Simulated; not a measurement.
# Sb4Rh8, LDA: a self-consistent calculation at fixed positions

Program: an electronic-structure code (development build), plane waves with its own PAW datasets. The cell is strained, with displaced atoms. It was generated, and needn't be a real material.

## Input

Lengths are in Å, energies in eV and positions fractional. Keys for the starting density, mixing and convergence are left out.

```yaml
crystal:
  lattice:
    - [5.807271, 0.041134, -0.00896]
    - [0.029983, 4.202493, 0.052271]
    - [-0.012416, 0.099379, 7.942874]
  atoms:
    - { symbol: Sb, position: [0.275543, 0.251903, 0.114239] }
    - { symbol: Sb, position: [0.206151, 0.741521, 0.585532] }
    - { symbol: Sb, position: [0.789475, 0.261313, 0.394811] }
    - { symbol: Sb, position: [0.739998, 0.749723, 0.892555] }
    - { symbol: Rh, position: [0.921205, 0.258783, 0.74089] }
    - { symbol: Rh, position: [0.509978, 0.757448, 0.230009] }
    - { symbol: Rh, position: [0.456464, 0.238636, 0.799434] }
    - { symbol: Rh, position: [0.060337, 0.755402, 0.313169] }
    - { symbol: Rh, position: [0.81348, 0.257759, 0.051569] }
    - { symbol: Rh, position: [0.659523, 0.726582, 0.557665] }
    - { symbol: Rh, position: [0.347357, 0.245252, 0.418662] }
    - { symbol: Rh, position: [0.180172, 0.733572, 0.94506] }
kpoints:
  mp_grid: { grid: [3, 4, 3], shift: [0.5, 0.5, 0.5] }
magnetization:
  spin_polarized: false
scf:
  occupations: { method: fermi_dirac, width: 0.0183 }
  lower_state_search: "off"
hamiltonian:
  pseudopotentials: { kind: paw }
  xc: lda
basis:
  ecutwfc: 420
```

## Result

- Free energy: -75574.0694 eV per cell, -6297.8391 eV per atom (its zero depends on the PAW datasets)
- Energy extrapolated to zero smearing: -75574.0637 eV per cell
- Valence electrons: 196
- k-points at the start of the run: 18
- Spin: not polarised

Electrons near each atom are the smooth valence density's integral over a sphere (radii in Å: Sb 1.40, Rh 1.40). The spheres may overlap, only waves up to 11 Å⁻¹ are summed, and the values aren't ionic charges.

| Atom | Electrons |
|---|---|
| Sb 1 | 13.53 |
| Sb 2 | 13.45 |
| Sb 3 | 13.40 |
| Sb 4 | 13.53 |
| Rh 5 | 16.37 |
| Rh 6 | 16.35 |
| Rh 7 | 16.22 |
| Rh 8 | 16.54 |
| Rh 9 | 16.53 |
| Rh 10 | 16.45 |
| Rh 11 | 16.62 |
| Rh 12 | 16.42 |

Long-wave Fourier components of the smooth valence density, as its integral over the cell times exp(-iG·r), in electrons:

| h k l | d, Å | Re | Im |
|---|---|---|---|
| 0 0 1 | 7.941 | -0.46 | -3.08 |
| 1 0 0 | 5.807 | -3.01 | -0.71 |
| 1 0 -1 | 4.695 | 16.7 | -2.53 |
| 1 0 1 | 4.680 | -4.30 | 4.48 |
| 0 1 0 | 4.201 | -3.84 | -0.16 |
| 0 0 2 | 3.970 | 3.39 | 15.8 |
| 0 1 1 | 3.752 | 5.44 | -9.33 |
| 0 1 -1 | 3.676 | -3.90 | -5.94 |
| 1 1 0 | 3.427 | 5.66 | 0.38 |
| 1 -1 0 | 3.381 | -9.36 | -4.18 |
| 1 0 -2 | 3.283 | 5.63 | -1.81 |
| 1 0 2 | 3.272 | 1.06 | 3.58 |
| 1 1 1 | 3.168 | 1.58 | 0.39 |
| 1 -1 -1 | 3.136 | -6.43 | 3.88 |

This state isn't known to be the ground state.
